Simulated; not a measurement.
# LaO6Ba2Ru, LDA: a self-consistent calculation at fixed positions

Program: an electronic-structure code (development build), plane waves with its own PAW datasets. The cell is strained, with displaced atoms. It was generated, and needn't be a real material.

## Input

Lengths are in Å, energies in eV and positions fractional. Keys for the starting density, mixing and convergence are left out.

```yaml
crystal:
  lattice:
    - [2.953286, 3.005737, 4.251473]
    - [2.971016, -2.979088, 4.236949]
    - [5.955121, -0.01453, 0.012567]
  atoms:
    - { symbol: La, position: [0.491281, 0.507651, 0.000787] }
    - { symbol: O, position: [0.215137, 0.746094, 0.292432] }
    - { symbol: O, position: [0.787823, 0.258129, 0.701631] }
    - { symbol: O, position: [0.805435, 0.250198, 0.229418] }
    - { symbol: O, position: [0.203228, 0.747632, 0.757943] }
    - { symbol: Ba, position: [0.737977, 0.752888, 0.260581] }
    - { symbol: Ba, position: [0.237836, 0.263388, 0.746829] }
    - { symbol: Ru, position: [0.016179, 0.986999, 0.500081] }
    - { symbol: O, position: [0.261738, 0.185492, 0.279271] }
    - { symbol: O, position: [0.733882, 0.814272, 0.712683] }
kpoints:
  mp_grid: { grid: [4, 4, 4], shift: [0.0, 0.0, 0.0] }
magnetization:
  spin_polarized: false
scf:
  occupations: { method: fermi_dirac, width: 0.043 }
  lower_state_search: "off"
hamiltonian:
  pseudopotentials: { kind: paw }
  xc: lda
basis:
  ecutwfc: 420
```

## Result

- Free energy: -26734.2645 eV per cell, -2673.4265 eV per atom (its zero depends on the PAW datasets)
- Energy extrapolated to zero smearing: -26734.2377 eV per cell
- Valence electrons: 83
- k-points at the start of the run: 36
- Spin: not polarised

Electrons near each atom are the smooth valence density's integral over a sphere (radii in Å: La 1.40, O 0.95, Ba 1.40, Ru 1.40). The spheres may overlap, only waves up to 11 Å⁻¹ are summed, and the values aren't ionic charges.

| Atom | Electrons |
|---|---|
| La 1 | 8.57 |
| O 2 | 5.69 |
| O 3 | 5.62 |
| O 4 | 5.62 |
| O 5 | 5.70 |
| Ba 6 | 7.36 |
| Ba 7 | 7.36 |
| Ru 8 | 16.05 |
| O 9 | 5.67 |
| O 10 | 5.64 |

Long-wave Fourier components of the smooth valence density, as the integral over the cell of the density times exp(-iG·r), in electrons:

| h k l | d, Å | Re | Im |
|---|---|---|---|
| 1 0 0 | 4.906 | 10.4 | -1.72 |
| 0 0 1 | 4.876 | -10.4 | -0.09 |
| 0 1 0 | 4.872 | 8.82 | 1.34 |
| 1 1 1 | 4.869 | -9.32 | 0.14 |
| 1 1 0 | 4.238 | 17.4 | -1.06 |
| 0 1 1 | 4.233 | -17.8 | -2.16 |
| 1 0 1 | 4.210 | -17.5 | 1.10 |
| 1 0 -1 | 3.004 | -11.7 | 0.26 |
| 2 1 1 | 2.993 | -12.4 | 0.92 |
| 1 -1 0 | 2.992 | 10.5 | -0.05 |
| 1 2 1 | 2.986 | -12.1 | -0.11 |
| 0 1 -1 | 2.981 | -12.4 | -0.61 |
| 1 1 2 | 2.978 | 11.6 | -0.43 |
| 2 1 0 | 2.562 | 11.9 | -1.58 |

This state isn't known to be the ground state.
